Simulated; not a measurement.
# NaRhRb2F6, PBE: a self-consistent calculation at fixed positions

Program: an electronic-structure code (development build), plane waves with its own PAW datasets. The cell is strained, with displaced atoms. It was generated, and needn't be a real material.

## Input

Lengths are in Å, energies in eV and positions fractional. Keys for the starting density, mixing and convergence are left out.

```yaml
crystal:
  lattice:
    - [0.084678, 4.30075, 4.399207]
    - [4.430852, 0.06616, 4.417724]
    - [4.314944, 4.20336, 0.182068]
  atoms:
    - { symbol: Na, position: [0.467899, 0.478589, 0.536303] }
    - { symbol: Rh, position: [0.971107, 0.986435, 0.012419] }
    - { symbol: Rb, position: [0.262349, 0.271606, 0.222159] }
    - { symbol: Rb, position: [0.720978, 0.738751, 0.76392] }
    - { symbol: F, position: [0.72923, 0.226932, 0.255805] }
    - { symbol: F, position: [0.208327, 0.789197, 0.22905] }
    - { symbol: F, position: [0.201784, 0.787912, 0.761257] }
    - { symbol: F, position: [0.80646, 0.234199, 0.750237] }
    - { symbol: F, position: [0.223501, 0.281014, 0.733358] }
    - { symbol: F, position: [0.782294, 0.758097, 0.222132] }
kpoints:
  mp_grid: { grid: [4, 4, 4], shift: [0.0, 0.5, 0.5] }
magnetization:
  spin_polarized: false
scf:
  occupations: { method: fermi_dirac }
  lower_state_search: "off"
hamiltonian:
  pseudopotentials: { kind: paw }
  xc: pbe
basis:
  ecutwfc: 420
```

## Result

- Free energy: -19279.6249 eV per cell, -1927.9625 eV per atom (its zero depends on the PAW datasets)
- Energy extrapolated to zero smearing: -19279.6244 eV per cell
- Valence electrons: 86
- k-points at the start of the run: 32
- Spin: not polarised

Electrons near each atom are the smooth valence density's integral over a sphere (radii in Å: Na 1.40, Rh 1.40, Rb 1.40, F 0.96). The spheres may overlap, only waves up to 11 Å⁻¹ are summed, and the values aren't ionic charges.

| Atom | Electrons |
|---|---|
| Na 1 | 8.59 |
| Rh 2 | 17.08 |
| Rb 3 | 7.47 |
| Rb 4 | 7.46 |
| F 5 | 6.68 |
| F 6 | 6.73 |
| F 7 | 6.72 |
| F 8 | 6.79 |
| F 9 | 6.69 |
| F 10 | 6.78 |

Long-wave Fourier components of the smooth valence density, as its integral over the cell times exp(-iG·r), in electrons:

| h k l | d, Å | Re | Im |
|---|---|---|---|
| 1 1 1 | 5.077 | 12.5 | 1.72 |
| 0 1 0 | 4.973 | 8.58 | -0.09 |
| 1 0 0 | 4.950 | 11.8 | 0.77 |
| 0 0 1 | 4.800 | 9.32 | 0.89 |
| 0 1 1 | 4.327 | 21.5 | 0.59 |
| 1 1 0 | 4.311 | 20.5 | 8.14 |
| 1 0 1 | 4.217 | 21.7 | 3.36 |
| 1 2 1 | 3.128 | 14.9 | 4.09 |
| 2 1 1 | 3.074 | 14.7 | 11.8 |
| 1 -1 0 | 3.033 | 16.2 | 0.28 |
| 1 1 2 | 3.007 | 14.8 | 1.99 |
| 1 0 -1 | 2.985 | 13.6 | 3.14 |
| 0 1 -1 | 2.958 | 14.1 | 7.88 |
| 2 2 1 | 2.656 | 4.15 | 1.64 |

This state isn't known to be the ground state.
